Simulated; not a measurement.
# DyS2Rb, a composed functional: a self-consistent calculation at fixed positions

Program: an electronic-structure code (development build), plane waves with its own PAW datasets. The cell is a known structure type with other elements put in, at an estimated volume. It was generated, and needn't be a real material.

## Input

Lengths are in Å, energies in eV and positions fractional. Keys for the starting density, mixing and convergence are left out.

```yaml
crystal:
  lattice:
    - [2.022069, 3.502322, 0.0]
    - [-2.022069, 3.502322, 0.0]
    - [-2.022069, 1.167437, 7.511008]
  atoms:
    - { symbol: Dy, position: [0.5, 0.0, 0.5] }
    - { symbol: S, position: [0.232, 0.536, 0.696] }
    - { symbol: S, position: [0.768, 0.464, 0.304] }
    - { symbol: Rb, position: [0.0, 0.0, 0.0] }
kpoints:
  mp_grid: { grid: [5, 5, 3], shift: [0.0, 0.5, 0.5] }
magnetization:
  spin_polarized: false
scf:
  occupations: { method: fermi_dirac }
  lower_state_search: standard
hamiltonian:
  pseudopotentials: { kind: paw }
  xc: { exchange: r2scan, correlation: pbe }
basis:
  ecutwfc: 500
```

## Result

- Free energy: -15709.7955 eV per cell, -3927.4489 eV per atom (its zero depends on the PAW datasets)
- Energy extrapolated to zero smearing: -15709.6690 eV per cell
- Valence electrons: 41
- k-points at the start of the run: 24
- Spin: not polarised

Electrons near each atom are the smooth valence density's integral over a sphere (radii in Å: Dy 1.40, S 1.32, Rb 1.40). The spheres may overlap, only waves up to 11 Å⁻¹ are summed, and the values aren't ionic charges.

| Atom | Electrons |
|---|---|
| Dy 1 | 17.70 |
| S 2 | 5.43 |
| S 3 | 5.43 |
| Rb 4 | 7.51 |

Long-wave Fourier components of the smooth valence density, as its integral over the cell times exp(-iG·r), in electrons:

| h k l | d, Å | Re | Im |
|---|---|---|---|
| 0 0 1 | 7.511 | -14.0 | 0.00 |
| 0 0 2 | 3.756 | 13.9 | 0.00 |
| 1 1 0 | 3.461 | -8.00 | 0.00 |
| 0 1 1 | 3.461 | -7.99 | 0.00 |
| 1 0 0 | 3.461 | -8.00 | 0.00 |
| 0 1 0 | 3.345 | 12.0 | 0.00 |
| 1 0 -1 | 3.345 | 11.9 | 0.00 |
| 1 1 1 | 3.345 | 11.9 | 0.00 |
| 0 1 2 | 2.974 | 21.4 | 0.00 |
| 1 0 1 | 2.974 | 21.4 | 0.00 |
| 1 1 -1 | 2.974 | 21.4 | 0.00 |
| 0 1 -1 | 2.765 | -5.62 | 0.00 |
| 1 0 -2 | 2.765 | -5.62 | 0.00 |
| 1 1 2 | 2.765 | -5.62 | 0.00 |

This state isn't known to be the ground state.
